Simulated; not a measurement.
# Cr2Cl4, PBE +U with spin-orbit coupling: a self-consistent calculation at fixed positions

Program: an electronic-structure code (development build), plane waves with its own PAW datasets. The cell is a known structure type with other elements put in, at an estimated volume. It was generated, and needn't be a real material.

## Input

Lengths are in Å, energies in eV and positions fractional. Keys for the starting density, mixing and convergence are left out.

```yaml
crystal:
  lattice:
    - [1.04647364, -3.46609695, 0.0]
    - [-1.0175374, -0.30721189, 6.12142981]
    - [5.23136573, 1.57944253, 3.0607149]
  atoms:
    - { symbol: Cr, position: [0.0, 0.0, 0.0], spin: 3, spin_axis: [0.83523, 0.25217, 0.48867] }
    - { symbol: Cr, position: [0.5, 0.5, 0.0], spin: -3, spin_axis: [0.83523, 0.25217, 0.48867] }
    - { symbol: Cl, position: [0.0, 0.75, 0.75] }
    - { symbol: Cl, position: [0.5, 0.25, 0.75] }
    - { symbol: Cl, position: [0.0, 0.25, 0.25] }
    - { symbol: Cl, position: [0.5, 0.75, 0.25] }
kpoints:
  mp_grid: { grid: [5, 3, 3], shift: [0.0, 0.5, 0.0] }
magnetization:
  noncollinear: true
  spin_orbit: true
scf:
  occupations: { method: fermi_dirac }
hamiltonian:
  pseudopotentials: { kind: paw_fr }
  xc: pbe
  hubbard:
    projectors: all-electron-ortho-atomic
    sites: [{ species: Cr, l: d, u: 3.04, j: 0.95 }]
basis:
  ecutwfc: 420
```

## Result

- Free energy: -11077.7169 eV per cell, -1846.2861 eV per atom (its zero depends on the PAW datasets)
- Energy extrapolated to zero smearing: -11077.7162 eV per cell
- Valence electrons: 56
- k-points at the start of the run: 23
- Spin: spinor wavefunctions
- Total spin moment of the cell: about (0.0, 0.0, 0.0) μB

Electrons near each atom are the smooth valence density's integral over a sphere (radii in Å: Cr 1.40, Cl 1.28). The spheres may overlap, only waves up to 11 Å⁻¹ are summed, and the values aren't ionic charges. The spin moments are the program's own, under a smooth weight round each atom that overlaps its neighbours', so an atom can show some of a neighbour's spin and they needn't add up to the total.

| Atom | Electrons | Spin moment (x, y, z), μB |
|---|---|---|
| Cr 1 | 12.87 | -1.27, 2.03, -1.22 |
| Cr 2 | 12.87 | 1.27, -2.04, 1.22 |
| Cl 3 | 6.24 | 0.00, -0.03, 0.00 |
| Cl 4 | 6.24 | 0.00, 0.03, 0.00 |
| Cl 5 | 6.24 | 0.00, -0.03, 0.00 |
| Cl 6 | 6.24 | 0.00, 0.03, 0.00 |

Eigenvalues of the Hubbard occupation matrices (spin and orbital together):

- Cr 1 3d: 0.03 0.04 0.04 0.12 0.16 0.22 0.99 0.99 0.99 0.99
- Cr 2 3d: 0.03 0.04 0.04 0.12 0.16 0.22 0.99 0.99 0.99 0.99

Long-wave Fourier components of the smooth valence density, as the integral over the cell of the density times exp(-iG·r), in electrons:

| h k l | d, Å | Re | Im |
|---|---|---|---|
| 0 0 1 | 5.908 | 24.5 | 0.00 |
| 1 1 0 | 3.080 | 18.9 | 0.00 |
| 1 -1 0 | 3.080 | 18.9 | 0.00 |
| 0 2 1 | 3.061 | 18.8 | 0.00 |
| 0 0 2 | 2.954 | 4.82 | 0.00 |
| 1 -1 -1 | 2.951 | 4.76 | 0.00 |
| 1 1 1 | 2.951 | 4.75 | 0.00 |
| 0 2 0 | 2.930 | 4.83 | 0.00 |
| 1 1 -1 | 2.554 | 27.4 | 0.00 |
| 1 -1 1 | 2.554 | 27.4 | 0.00 |
| 0 2 2 | 2.546 | 27.3 | 0.00 |
| 1 -1 -2 | 2.346 | 15.4 | 0.00 |
| 1 1 2 | 2.346 | 15.4 | 0.00 |
| 0 2 -1 | 2.334 | 15.4 | 0.00 |

This state isn't known to be the ground state.
